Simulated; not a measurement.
# Dy4InGe4Ni2, PBE: a self-consistent calculation at fixed positions

Program: an electronic-structure code (development build), plane waves with its own PAW datasets. The cell is strained, with displaced atoms. It was generated, and needn't be a real material.

## Input

Lengths are in Å, energies in eV and positions fractional. Keys for the starting density, mixing and convergence are left out.

```yaml
crystal:
  lattice:
    - [0.005706, 4.295213, 0.007172]
    - [7.815619, -2.137188, 0.002717]
    - [2.263571, -0.008277, -6.725779]
  atoms:
    - { symbol: Dy, position: [0.447668, 0.82931, 0.384928] }
    - { symbol: Dy, position: [0.571993, 0.160596, 0.614185] }
    - { symbol: Dy, position: [0.368858, 0.690105, 0.929027] }
    - { symbol: Dy, position: [0.670424, 0.295377, 0.043096] }
    - { symbol: In, position: [0.018639, 0.006549, 0.027459] }
    - { symbol: Ge, position: [0.210245, 0.414836, 0.740689] }
    - { symbol: Ge, position: [0.754792, 0.595315, 0.272834] }
    - { symbol: Ge, position: [0.060035, 0.121677, 0.33246] }
    - { symbol: Ge, position: [0.881409, 0.844608, 0.682762] }
    - { symbol: Ni, position: [0.209001, 0.435162, 0.378021] }
    - { symbol: Ni, position: [0.754156, 0.548348, 0.637801] }
kpoints:
  mp_grid: { grid: [4, 3, 3], shift: [0.5, 0.0, 0.0] }
magnetization:
  spin_polarized: false
scf:
  occupations: { method: fermi_dirac }
  lower_state_search: "off"
hamiltonian:
  pseudopotentials: { kind: paw }
  xc: pbe
basis:
  ecutwfc: 420
```

## Result

- Free energy: -76871.3349 eV per cell, -6988.3032 eV per atom (its zero depends on the PAW datasets)
- Energy extrapolated to zero smearing: -76869.7930 eV per cell
- Valence electrons: 185
- k-points at the start of the run: 18
- Spin: not polarised

Electrons near each atom are the smooth valence density's integral over a sphere (radii in Å: Dy 1.40, In 1.40, Ge 1.40, Ni 1.38). The spheres may overlap, only waves up to 11 Å⁻¹ are summed, and the values aren't ionic charges.

| Atom | Electrons |
|---|---|
| Dy 1 | 17.95 |
| Dy 2 | 17.91 |
| Dy 3 | 17.99 |
| Dy 4 | 17.93 |
| In 5 | 11.59 |
| Ge 6 | 13.16 |
| Ge 7 | 13.05 |
| Ge 8 | 13.16 |
| Ge 9 | 13.15 |
| Ni 10 | 17.63 |
| Ni 11 | 17.79 |

Long-wave Fourier components of the smooth valence density, as its integral over the cell times exp(-iG·r), in electrons:

| h k l | d, Å | Re | Im |
|---|---|---|---|
| 0 1 0 | 7.412 | -19.0 | 0.40 |
| 0 0 1 | 6.728 | -19.6 | 2.71 |
| 0 1 1 | 6.027 | -0.51 | -7.66 |
| 0 1 -1 | 4.341 | 7.38 | 4.51 |
| 1 0 0 | 4.130 | -10.2 | 7.22 |
| 1 -1 0 | 4.122 | 5.17 | 8.01 |
| 0 2 1 | 3.797 | -18.0 | -3.94 |
| 0 2 0 | 3.706 | 0.02 | -2.71 |
| 1 -1 -1 | 3.667 | -14.6 | 0.77 |
| 1 0 1 | 3.662 | -7.97 | -5.71 |
| 0 1 2 | 3.513 | -5.91 | -11.7 |
| 1 0 -1 | 3.393 | 11.1 | 3.82 |
| 1 -1 1 | 3.379 | 6.20 | -4.48 |
| 0 0 2 | 3.364 | -2.45 | 3.93 |

This state isn't known to be the ground state.
